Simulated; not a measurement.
# Mo4S8Ga, a composed functional: a self-consistent calculation at fixed positions

Program: an electronic-structure code (development build), plane waves with its own PAW datasets. The cell is strained, with displaced atoms. It was generated, and needn't be a real material.

## Input

Lengths are in Å, energies in eV and positions fractional. Keys for the starting density, mixing and convergence are left out.

```yaml
crystal:
  lattice:
    - [0.176077, 4.722225, 4.583304]
    - [4.930409, 0.009307, 4.750075]
    - [5.038892, 4.997478, -0.099176]
  atoms:
    - { symbol: Mo, position: [0.406814, 0.39956, 0.390107] }
    - { symbol: Mo, position: [0.796347, 0.396163, 0.391471] }
    - { symbol: Mo, position: [0.403405, 0.412382, 0.79568] }
    - { symbol: Mo, position: [0.396929, 0.810746, 0.39971] }
    - { symbol: S, position: [0.634506, 0.628079, 0.620704] }
    - { symbol: S, position: [0.084563, 0.624537, 0.640498] }
    - { symbol: S, position: [0.651693, 0.630071, 0.088609] }
    - { symbol: S, position: [0.641041, 0.0943, 0.636802] }
    - { symbol: S, position: [0.135116, 0.131382, 0.124527] }
    - { symbol: S, position: [0.587859, 0.129326, 0.142013] }
    - { symbol: S, position: [0.138275, 0.141415, 0.592084] }
    - { symbol: S, position: [0.144473, 0.610404, 0.113625] }
    - { symbol: Ga, position: [0.989286, 0.002501, 0.002261] }
kpoints:
  mp_grid: { grid: [4, 3, 3], shift: [0.0, 0.5, 0.5] }
magnetization:
  spin_polarized: false
scf:
  occupations: { method: fermi_dirac }
  lower_state_search: "off"
hamiltonian:
  pseudopotentials: { kind: paw }
  xc: { exchange: b88, correlation: pbe }
basis:
  ecutwfc: 420
```

## Result

- Free energy: -30930.8672 eV per cell, -2379.2975 eV per atom (its zero depends on the PAW datasets)
- Energy extrapolated to zero smearing: -30930.7882 eV per cell
- Valence electrons: 117
- k-points at the start of the run: 19
- Spin: not polarised

Electrons near each atom are the smooth valence density's integral over a sphere (radii in Å: Mo 1.40, S 1.32, Ga 1.40). The spheres may overlap, only waves up to 11 Å⁻¹ are summed, and the values aren't ionic charges.

| Atom | Electrons |
|---|---|
| Mo 1 | 13.00 |
| Mo 2 | 13.18 |
| Mo 3 | 13.13 |
| Mo 4 | 13.02 |
| S 5 | 5.89 |
| S 6 | 5.56 |
| S 7 | 5.60 |
| S 8 | 5.62 |
| S 9 | 5.46 |
| S 10 | 5.56 |
| S 11 | 5.44 |
| S 12 | 5.48 |
| Ga 13 | 12.59 |

Long-wave Fourier components of the smooth valence density, as the integral over the cell of the density times exp(-iG·r), in electrons:

| h k l | d, Å | Re | Im |
|---|---|---|---|
| 0 0 1 | 5.748 | -12.3 | -10.1 |
| 1 1 1 | 5.589 | -12.7 | 9.98 |
| 0 1 0 | 5.587 | -12.8 | -9.27 |
| 1 0 0 | 5.329 | -13.2 | -7.66 |
| 0 1 1 | 4.890 | 18.2 | -0.38 |
| 1 0 1 | 4.843 | 21.5 | 0.96 |
| 1 1 0 | 4.710 | 21.0 | -0.04 |
| 1 1 2 | 3.547 | 12.6 | 0.07 |
| 0 1 -1 | 3.476 | 13.7 | 1.64 |
| 1 2 1 | 3.421 | 12.2 | 0.71 |
| 1 0 -1 | 3.365 | 13.5 | -0.62 |
| 1 -1 0 | 3.344 | 12.7 | -0.29 |
| 2 1 1 | 3.286 | 13.8 | -3.17 |
| 1 0 2 | 3.007 | 15.9 | -10.7 |

This state isn't known to be the ground state.
